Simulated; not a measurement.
# LuNaSe2, PBE: a self-consistent calculation at fixed positions

Program: an electronic-structure code (development build), plane waves with its own PAW datasets. The cell is a known structure type with other elements put in, then strained and with its atoms displaced. It was generated, and needn't be a real material.

## Input

Lengths are in Å, energies in eV and positions fractional. Keys for the starting density, mixing and convergence are left out.

```yaml
crystal:
  lattice:
    - [4.034316, 0.004946, 0.017148]
    - [-2.012875, 3.537763, -0.007663]
    - [0.026305, -2.358365, 6.910457]
  atoms:
    - { symbol: Lu, position: [0.517154, 0.012283, 0.498178] }
    - { symbol: Na, position: [0.004538, 0.988214, 0.00766] }
    - { symbol: Se, position: [0.245662, 0.494285, 0.721674] }
    - { symbol: Se, position: [0.773556, 0.514677, 0.282198] }
kpoints:
  mp_grid: { grid: [5, 5, 3], shift: [0.0, 0.5, 0.0] }
magnetization:
  spin_polarized: false
scf:
  occupations: { method: fermi_dirac }
  lower_state_search: "off"
hamiltonian:
  pseudopotentials: { kind: paw }
  xc: pbe
basis:
  ecutwfc: 420
```

## Result

- Free energy: -27163.5921 eV per cell, -6790.8980 eV per atom (its zero depends on the PAW datasets)
- Energy extrapolated to zero smearing: -27163.5921 eV per cell
- Valence electrons: 66
- k-points at the start of the run: 38
- Spin: not polarised

Electrons near each atom are the smooth valence density's integral over a sphere (radii in Å: Lu 1.40, Na 1.40, Se 1.40). The spheres may overlap, only waves up to 11 Å⁻¹ are summed, and the values aren't ionic charges.

| Atom | Electrons |
|---|---|
| Lu 1 | 22.82 |
| Na 2 | 8.24 |
| Se 3 | 15.14 |
| Se 4 | 15.17 |

Long-wave Fourier components of the smooth valence density, as its integral over the cell times exp(-iG·r), in electrons:

| h k l | d, Å | Re | Im |
|---|---|---|---|
| 0 0 1 | 6.911 | -20.1 | -0.57 |
| 0 1 -1 | 3.489 | -8.47 | 2.45 |
| 1 0 0 | 3.464 | -9.27 | 1.67 |
| 0 0 2 | 3.455 | 3.32 | 0.29 |
| 1 -1 0 | 3.449 | -12.0 | -0.14 |
| 0 1 0 | 3.351 | 1.65 | -0.23 |
| 1 -1 1 | 3.325 | 2.16 | -0.38 |
| 1 0 -1 | 3.316 | 1.71 | -0.90 |
| 0 1 -2 | 2.923 | 43.7 | -0.65 |
| 1 0 1 | 2.916 | 43.9 | -3.62 |
| 1 -1 -1 | 2.892 | 44.4 | -1.49 |
| 0 1 1 | 2.693 | -4.57 | 1.03 |
| 1 -1 2 | 2.685 | -1.86 | -1.58 |
| 1 0 -2 | 2.668 | -3.70 | 2.30 |

This state isn't known to be the ground state.
